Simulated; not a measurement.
# Se4SnCdCu2, r2SCAN +U: a self-consistent calculation at fixed positions

Program: an electronic-structure code (development build), plane waves with its own PAW datasets. The cell matches entry 1531985 of the Crystallography Open Database, at 1.030 times its volume per atom.

## Input

Lengths are in Å, energies in eV and positions fractional. Keys for the starting density, mixing and convergence are left out.

```yaml
crystal:
  lattice:
    - [0.0, 5.890939, 0.0]
    - [5.890939, 0.0, 0.0]
    - [2.94547, 2.94547, -5.757897]
  atoms:
    - { symbol: Se, position: [0.39975, 0.39975, 0.7247] }
    - { symbol: Se, position: [0.60025, 0.12445, 0.2753] }
    - { symbol: Se, position: [0.87555, 0.87555, 0.7247] }
    - { symbol: Se, position: [0.12445, 0.60025, 0.2753] }
    - { symbol: Sn, position: [0.5, 0.5, 0.0] }
    - { symbol: Cd, position: [0.0, 0.0, 0.0] }
    - { symbol: Cu, position: [0.75, 0.25, 0.5], spin: 0.12 }
    - { symbol: Cu, position: [0.25, 0.75, 0.5], spin: 0.12 }
kpoints:
  mp_grid: { grid: [4, 4, 3], shift: [0.0, 0.0, 0.0] }
magnetization:
  spin_polarized: true
scf:
  occupations: { method: methfessel_paxton, width: 0.0218 }
hamiltonian:
  pseudopotentials: { kind: paw }
  xc: r2scan
  hubbard:
    projectors: all-electron-ortho-atomic
    sites: [{ species: Cu, l: d, u: 7.46, j: 0.99 }]
    double_counting: amf
basis:
  ecutwfc: 500
```

## Result

- Free energy: -49485.3311 eV per cell, -6185.6664 eV per atom (its zero depends on the PAW datasets)
- Energy extrapolated to zero smearing: -49485.3311 eV per cell
- Valence electrons: 136
- k-points at the start of the run: 17
- Spin: collinear, with every site's spin moment under 0.01 μB

Electrons near each atom are the smooth valence density's integral over a sphere (radii in Å: Se 1.40, Sn 1.40, Cd 1.40, Cu 1.40). The spheres may overlap, only waves up to 11 Å⁻¹ are summed, and the values aren't ionic charges.

| Atom | Electrons |
|---|---|
| Se 1 | 15.15 |
| Se 2 | 15.15 |
| Se 3 | 15.15 |
| Se 4 | 15.15 |
| Sn 5 | 12.31 |
| Cd 6 | 18.65 |
| Cu 7 | 18.55 |
| Cu 8 | 18.55 |

Long-wave Fourier components of the smooth valence density, as its integral over the cell times exp(-iG·r), in electrons:

| h k l | d, Å | Re | Im |
|---|---|---|---|
| 0 0 1 | 5.758 | -14.8 | 0.00 |
| 0 1 0 | 5.245 | 3.23 | 0.00 |
| 0 1 1 | 5.245 | 3.23 | 0.00 |
| 1 0 0 | 5.245 | 3.23 | 0.00 |
| 1 0 1 | 5.245 | 3.23 | 0.00 |
| 1 1 1 | 4.165 | -6.53 | 0.00 |
| 1 -1 0 | 4.165 | -6.53 | 0.00 |
| 1 1 0 | 3.375 | 53.9 | 46.0 |
| 1 1 2 | 3.375 | 53.9 | -46.0 |
| 1 -1 1 | 3.375 | 53.9 | 46.0 |
| 1 -1 -1 | 3.375 | 53.9 | -46.0 |
| 0 1 2 | 3.216 | 8.52 | 0.00 |
| 0 1 -1 | 3.216 | 8.52 | 0.00 |
| 1 0 2 | 3.216 | 8.52 | 0.00 |

This state isn't known to be the ground state.
